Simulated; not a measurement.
# F12Mg2Pd2, PBE: a self-consistent calculation at fixed positions

Program: an electronic-structure code (development build), plane waves with its own PAW datasets. The cell is strained, with displaced atoms. It was generated, and needn't be a real material.

## Input

Lengths are in Å, energies in eV and positions fractional. Keys for the starting density, mixing and convergence are left out.

```yaml
crystal:
  lattice:
    - [7.53403, 3.971232, -0.114182]
    - [-2.634268, 4.184144, 0.123201]
    - [-0.04563, -2.687416, 4.370295]
  atoms:
    - { symbol: F, position: [0.130263, 0.741609, 0.784789] }
    - { symbol: F, position: [0.632475, 0.254129, 0.751996] }
    - { symbol: F, position: [0.466576, 0.673828, 0.779548] }
    - { symbol: F, position: [0.960743, 0.197754, 0.795887] }
    - { symbol: F, position: [0.329283, 0.205007, 0.789664] }
    - { symbol: F, position: [0.813241, 0.699009, 0.774841] }
    - { symbol: F, position: [0.392032, 0.786553, 0.312094] }
    - { symbol: F, position: [0.873619, 0.263003, 0.221172] }
    - { symbol: F, position: [0.062005, 0.819283, 0.239206] }
    - { symbol: F, position: [0.554609, 0.31706, 0.227036] }
    - { symbol: F, position: [0.198757, 0.250418, 0.208022] }
    - { symbol: F, position: [0.676215, 0.780175, 0.193344] }
    - { symbol: Mg, position: [0.248962, 0.709074, 0.504755] }
    - { symbol: Mg, position: [0.768597, 0.268906, 0.527589] }
    - { symbol: Pd, position: [0.01999, 0.989325, 0.018825] }
    - { symbol: Pd, position: [0.49746, 0.489908, 0.981359] }
kpoints:
  mp_grid: { grid: [3, 4, 4], shift: [0.0, 0.0, 0.0] }
magnetization:
  spin_polarized: false
scf:
  occupations: { method: fermi_dirac }
  lower_state_search: "off"
hamiltonian:
  pseudopotentials: { kind: paw }
  xc: pbe
basis:
  ecutwfc: 420
```

## Result

- Free energy: -27486.8669 eV per cell, -1717.9292 eV per atom (its zero depends on the PAW datasets)
- Energy extrapolated to zero smearing: -27486.8584 eV per cell
- Valence electrons: 140
- k-points at the start of the run: 26
- Spin: not polarised

Electrons near each atom are the smooth valence density's integral over a sphere (radii in Å: F 0.96, Mg 1.40, Pd 1.40). The spheres may overlap, only waves up to 11 Å⁻¹ are summed, and the values aren't ionic charges.

| Atom | Electrons |
|---|---|
| F 1 | 6.78 |
| F 2 | 6.72 |
| F 3 | 7.00 |
| F 4 | 6.79 |
| F 5 | 6.93 |
| F 6 | 6.76 |
| F 7 | 6.68 |
| F 8 | 6.67 |
| F 9 | 6.95 |
| F 10 | 6.82 |
| F 11 | 6.92 |
| F 12 | 6.84 |
| Mg 13 | 9.68 |
| Mg 14 | 9.81 |
| Pd 15 | 19.67 |
| Pd 16 | 20.07 |

Long-wave Fourier components of the smooth valence density, as its integral over the cell times exp(-iG·r), in electrons:

| h k l | d, Å | Re | Im |
|---|---|---|---|
| 1 0 0 | 8.027 | -1.24 | -1.74 |
| 1 0 -1 | 4.538 | 3.90 | 2.68 |
| 0 0 1 | 4.408 | 22.8 | 2.05 |
| 0 1 0 | 4.392 | -2.40 | -0.90 |
| 1 -1 0 | 4.253 | 15.6 | -4.79 |
| 0 1 -1 | 4.213 | 1.65 | 3.87 |
| 2 0 0 | 4.014 | 15.2 | -3.05 |
| 1 1 -1 | 3.907 | 13.6 | -1.20 |
| 2 0 -1 | 3.612 | 46.2 | -5.93 |
| 1 -1 1 | 3.576 | 49.4 | -6.22 |
| 1 1 0 | 3.547 | 47.0 | -4.26 |
| 1 0 1 | 3.421 | -0.23 | -2.45 |
| 2 -1 0 | 3.338 | -3.31 | -4.84 |
| 2 1 -1 | 3.076 | -0.61 | -1.56 |

This state isn't known to be the ground state.
